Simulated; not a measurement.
# CaSnB2O6, PBE: a self-consistent calculation at fixed positions

Program: an electronic-structure code (development build), plane waves with its own PAW datasets. The cell matches entry 9009324 of the Crystallography Open Database, at 1.049 times its volume per atom.

## Input

Lengths are in Å, energies in eV and positions fractional. Keys for the starting density, mixing and convergence are left out.

```yaml
crystal:
  lattice:
    - [2.467782, 4.274322, 0.0]
    - [-2.467782, 4.274322, 0.0]
    - [-2.467782, 1.424771, 5.445579]
  atoms:
    - { symbol: Ca, position: [0.0, 0.0, 0.0] }
    - { symbol: Sn, position: [0.5, 1.0, 0.5] }
    - { symbol: B, position: [0.2395, 0.521, 0.7185] }
    - { symbol: B, position: [0.7605, 0.479, 0.2815] }
    - { symbol: O, position: [0.508, 0.219, 0.7251] }
    - { symbol: O, position: [0.273, 0.7829, 0.7251] }
    - { symbol: O, position: [0.9441, 0.5479, 0.7251] }
    - { symbol: O, position: [0.492, 0.781, 0.2749] }
    - { symbol: O, position: [0.727, 0.2171, 0.2749] }
    - { symbol: O, position: [0.0559, 0.4521, 0.2749] }
kpoints:
  mp_grid: { grid: [4, 5, 4], shift: [0.5, 0.0, 0.0] }
magnetization:
  spin_polarized: false
scf:
  occupations: { method: fermi_dirac }
  lower_state_search: "off"
hamiltonian:
  pseudopotentials: { kind: paw }
  xc: pbe
basis:
  ecutwfc: 420
```

## Result

- Free energy: -11566.7162 eV per cell, -1156.6716 eV per atom (its zero depends on the PAW datasets)
- Energy extrapolated to zero smearing: -11566.7162 eV per cell
- Valence electrons: 66
- k-points at the start of the run: 40
- Spin: not polarised

Electrons near each atom are the smooth valence density's integral over a sphere (radii in Å: Ca 1.40, Sn 1.40, B 1.15, O 0.95). The spheres may overlap, only waves up to 11 Å⁻¹ are summed, and the values aren't ionic charges.

| Atom | Electrons |
|---|---|
| Ca 1 | 8.46 |
| Sn 2 | 12.57 |
| B 3 | 5.04 |
| B 4 | 5.04 |
| O 5 | 5.87 |
| O 6 | 5.87 |
| O 7 | 5.87 |
| O 8 | 5.87 |
| O 9 | 5.87 |
| O 10 | 5.87 |

Long-wave Fourier components of the smooth valence density, as its integral over the cell times exp(-iG·r), in electrons:

| h k l | d, Å | Re | Im |
|---|---|---|---|
| 0 0 1 | 5.446 | -9.41 | 0.00 |
| 0 1 1 | 4.135 | -4.84 | 0.00 |
| 1 1 0 | 4.135 | -4.84 | 0.00 |
| 1 0 0 | 4.135 | -4.84 | 0.00 |
| 0 1 0 | 3.787 | 7.33 | 0.00 |
| 1 1 1 | 3.787 | 7.33 | 0.00 |
| 1 0 -1 | 3.787 | 7.33 | 0.00 |
| 0 1 2 | 2.953 | 21.2 | 0.00 |
| 1 1 -1 | 2.953 | 21.2 | 0.00 |
| 1 0 1 | 2.953 | 21.2 | 0.00 |
| 0 0 2 | 2.723 | -13.5 | 0.00 |
| 0 1 -1 | 2.596 | 1.51 | 0.00 |
| 1 0 -2 | 2.596 | 1.51 | 0.00 |
| 1 1 2 | 2.596 | 1.51 | 0.00 |

This state isn't known to be the ground state.
